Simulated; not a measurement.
# TbGa2, PBEsol: a self-consistent calculation at fixed positions

Program: an electronic-structure code (development build), plane waves with its own PAW datasets. The cell is a known structure type with other elements put in, at an estimated volume. It was generated, and needn't be a real material.

## Input

Lengths are in Å, energies in eV and positions fractional. Keys for the starting density, mixing and convergence are left out.

```yaml
crystal:
  lattice:
    - [4.2141601, 0.0, 0.0]
    - [-2.10708005, 3.64957378, 0.0]
    - [0.0, 0.0, 4.05644303]
  atoms:
    - { symbol: Tb, position: [0.0, 0.0, 0.0] }
    - { symbol: Ga, position: [0.3333, 0.6667, 0.5] }
    - { symbol: Ga, position: [0.6666, 0.3333, 0.5] }
kpoints:
  mp_grid: { grid: [5, 5, 5], shift: [0.0, 0.0, 0.0] }
magnetization:
  spin_polarized: false
scf:
  occupations: { method: fermi_dirac }
  lower_state_search: "off"
hamiltonian:
  pseudopotentials: { kind: paw }
  xc: pbesol
basis:
  ecutwfc: 420
```

## Result

- Free energy: -17320.5409 eV per cell, -5773.5136 eV per atom (its zero depends on the PAW datasets)
- Energy extrapolated to zero smearing: -17320.1149 eV per cell
- Valence electrons: 45
- k-points at the start of the run: 27
- Spin: not polarised

Electrons near each atom are the smooth valence density's integral over a sphere (radii in Å: Tb 1.40, Ga 1.40). The spheres may overlap, only waves up to 11 Å⁻¹ are summed, and the values aren't ionic charges.

| Atom | Electrons |
|---|---|
| Tb 1 | 16.92 |
| Ga 2 | 12.28 |
| Ga 3 | 12.28 |

Long-wave Fourier components of the smooth valence density, as its integral over the cell times exp(-iG·r), in electrons:

| h k l | d, Å | Re | Im |
|---|---|---|---|
| 0 0 1 | 4.056 | -6.82 | 0.00 |
| 0 1 0 | 3.650 | 3.21 | 0.00 |
| 1 0 0 | 3.650 | 3.21 | 0.00 |
| 1 -1 0 | 3.650 | 3.21 | 0.00 |
| 0 1 1 | 2.713 | 19.3 | 0.00 |
| 0 1 -1 | 2.713 | 19.3 | 0.00 |
| 1 0 1 | 2.713 | 19.3 | 0.00 |
| 1 0 -1 | 2.713 | 19.3 | 0.00 |
| 1 -1 1 | 2.713 | 19.3 | 0.00 |
| 1 -1 -1 | 2.713 | 19.3 | 0.00 |
| 1 1 0 | 2.107 | 22.6 | 0.00 |
| 1 -2 0 | 2.107 | 22.6 | 0.00 |
| 2 -1 0 | 2.107 | 22.6 | 0.01 |
| 0 0 2 | 2.028 | 21.9 | 0.00 |

This state isn't known to be the ground state.
